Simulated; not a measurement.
# SnHgI2S4, r2SCAN: a self-consistent calculation at fixed positions

Program: an electronic-structure code (development build), plane waves with its own PAW datasets. The cell is a known structure type with other elements put in, then strained and with its atoms displaced. It was generated, and needn't be a real material.

## Input

Lengths are in Å, energies in eV and positions fractional. Keys for the starting density, mixing and convergence are left out.

```yaml
crystal:
  lattice:
    - [-4.100777, 3.953432, 3.503519]
    - [4.067594, -3.926672, 3.433929]
    - [4.146896, 3.972791, -3.472452]
  atoms:
    - { symbol: Sn, position: [0.471934, 0.488744, 0.99652] }
    - { symbol: Hg, position: [0.911142, 0.972812, 0.943929] }
    - { symbol: I, position: [0.489869, 0.987945, 0.499079] }
    - { symbol: I, position: [0.011718, 0.526128, 0.493403] }
    - { symbol: S, position: [0.558099, 0.56421, 0.615671] }
    - { symbol: S, position: [0.426614, 0.071151, 0.986101] }
    - { symbol: S, position: [0.906677, 0.855348, 0.324592] }
    - { symbol: S, position: [0.076724, 0.467414, 0.024655] }
kpoints:
  mp_grid: { grid: [4, 4, 3], shift: [0.0, 0.0, 0.0] }
magnetization:
  spin_polarized: false
scf:
  occupations: { method: fermi_dirac }
  lower_state_search: "off"
hamiltonian:
  pseudopotentials: { kind: paw }
  xc: r2scan
basis:
  ecutwfc: 500
```

## Result

- Free energy: -38542.8056 eV per cell, -4817.8507 eV per atom (its zero depends on the PAW datasets)
- Energy extrapolated to zero smearing: -38542.7104 eV per cell
- Valence electrons: 92
- k-points at the start of the run: 26
- Spin: not polarised

Electrons near each atom are the smooth valence density's integral over a sphere (radii in Å: Sn 1.40, Hg 1.40, I 1.40, S 1.32). The spheres may overlap, only waves up to 11 Å⁻¹ are summed, and the values aren't ionic charges.

| Atom | Electrons |
|---|---|
| Sn 1 | 12.01 |
| Hg 2 | 18.47 |
| I 3 | 14.89 |
| I 4 | 14.87 |
| S 5 | 5.07 |
| S 6 | 5.02 |
| S 7 | 5.10 |
| S 8 | 5.02 |

Long-wave Fourier components of the smooth valence density, as its integral over the cell times exp(-iG·r), in electrons:

| h k l | d, Å | Re | Im |
|---|---|---|---|
| 0 0 1 | 5.737 | 2.77 | 4.12 |
| 1 -1 0 | 5.671 | 1.40 | 4.49 |
| 1 0 -1 | 5.325 | 5.91 | 4.86 |
| 0 1 0 | 5.275 | 3.90 | 7.89 |
| 1 0 0 | 5.240 | 2.73 | 5.06 |
| 0 1 -1 | 5.200 | 4.63 | -8.98 |
| 1 -1 -1 | 4.107 | 40.9 | 1.97 |
| 1 -1 1 | 3.963 | 35.2 | 12.2 |
| 1 1 -1 | 3.469 | 31.1 | 5.05 |
| 1 0 -2 | 3.246 | 3.05 | -12.2 |
| 0 1 1 | 3.233 | 5.15 | -2.84 |
| 2 -1 -1 | 3.232 | 2.69 | 13.0 |
| 1 -2 0 | 3.200 | 3.58 | -2.94 |
| 1 0 1 | 3.189 | 1.24 | 1.20 |

This state isn't known to be the ground state.
